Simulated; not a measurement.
# Bi2O4Ag2Be2, a composed functional: a self-consistent calculation at fixed positions

Program: an electronic-structure code (development build), plane waves with its own PAW datasets. The cell is a known structure type with other elements put in, then strained and with its atoms displaced. It was generated, and needn't be a real material.

## Input

Lengths are in Å, energies in eV and positions fractional. Keys for the starting density, mixing and convergence are left out.

```yaml
crystal:
  lattice:
    - [4.985362, 0.171092, 0.042437]
    - [2.302464, -5.579711, -0.058333]
    - [-0.041542, -0.070045, -4.960779]
  atoms:
    - { symbol: Bi, position: [0.041041, 0.839177, 0.792727] }
    - { symbol: Bi, position: [0.941141, 0.167277, 0.244494] }
    - { symbol: O, position: [0.235598, 0.963175, 0.000809] }
    - { symbol: O, position: [0.756522, 0.037042, 0.53569] }
    - { symbol: O, position: [0.705128, 0.015916, 0.028986] }
    - { symbol: O, position: [0.207674, 0.00106, 0.559746] }
    - { symbol: Ag, position: [0.692354, 0.518889, 0.733981] }
    - { symbol: Ag, position: [0.227407, 0.530341, 0.236204] }
    - { symbol: Be, position: [0.391404, 0.196425, 0.759702] }
    - { symbol: Be, position: [0.636109, 0.78133, 0.251459] }
kpoints:
  mp_grid: { grid: [4, 3, 4], shift: [0.0, 0.0, 0.5] }
magnetization:
  spin_polarized: false
scf:
  occupations: { method: fermi_dirac }
  lower_state_search: "off"
hamiltonian:
  pseudopotentials: { kind: paw }
  xc: { exchange: rpbe, correlation: none }
basis:
  ecutwfc: 420
```

## Result

- Free energy: -42017.1553 eV per cell, -4201.7155 eV per atom (its zero depends on the PAW datasets)
- Energy extrapolated to zero smearing: -42017.1086 eV per cell
- Valence electrons: 96
- k-points at the start of the run: 24
- Spin: not polarised

Electrons near each atom are the smooth valence density's integral over a sphere (radii in Å: Bi 1.40, O 0.95, Ag 1.40, Be 1.31). The spheres may overlap, only waves up to 11 Å⁻¹ are summed, and the values aren't ionic charges.

| Atom | Electrons |
|---|---|
| Bi 1 | 14.25 |
| Bi 2 | 13.44 |
| O 3 | 6.06 |
| O 4 | 5.89 |
| O 5 | 5.86 |
| O 6 | 5.92 |
| Ag 7 | 18.00 |
| Ag 8 | 18.05 |
| Be 9 | 1.52 |
| Be 10 | 1.47 |

Long-wave Fourier components of the smooth valence density, as its integral over the cell times exp(-iG·r), in electrons:

| h k l | d, Å | Re | Im |
|---|---|---|---|
| 0 1 0 | 5.654 | 1.75 | 4.39 |
| 0 0 1 | 4.959 | 3.59 | 1.76 |
| 1 0 0 | 4.673 | 16.6 | 0.49 |
| 1 1 0 | 4.446 | 22.4 | 1.23 |
| 0 1 1 | 3.780 | -11.6 | 5.86 |
| 0 1 -1 | 3.679 | 15.4 | 1.52 |
| 1 0 -1 | 3.445 | 19.6 | 2.51 |
| 1 0 1 | 3.358 | -17.4 | -9.67 |
| 1 1 -1 | 3.315 | -16.1 | 0.95 |
| 1 1 1 | 3.305 | 15.9 | 6.68 |
| 1 -1 0 | 3.107 | 3.70 | 0.66 |
| 1 2 0 | 2.912 | -1.95 | 0.34 |
| 0 2 0 | 2.827 | 31.7 | -8.21 |
| 1 -1 -1 | 2.672 | -38.7 | -10.6 |

This state isn't known to be the ground state.
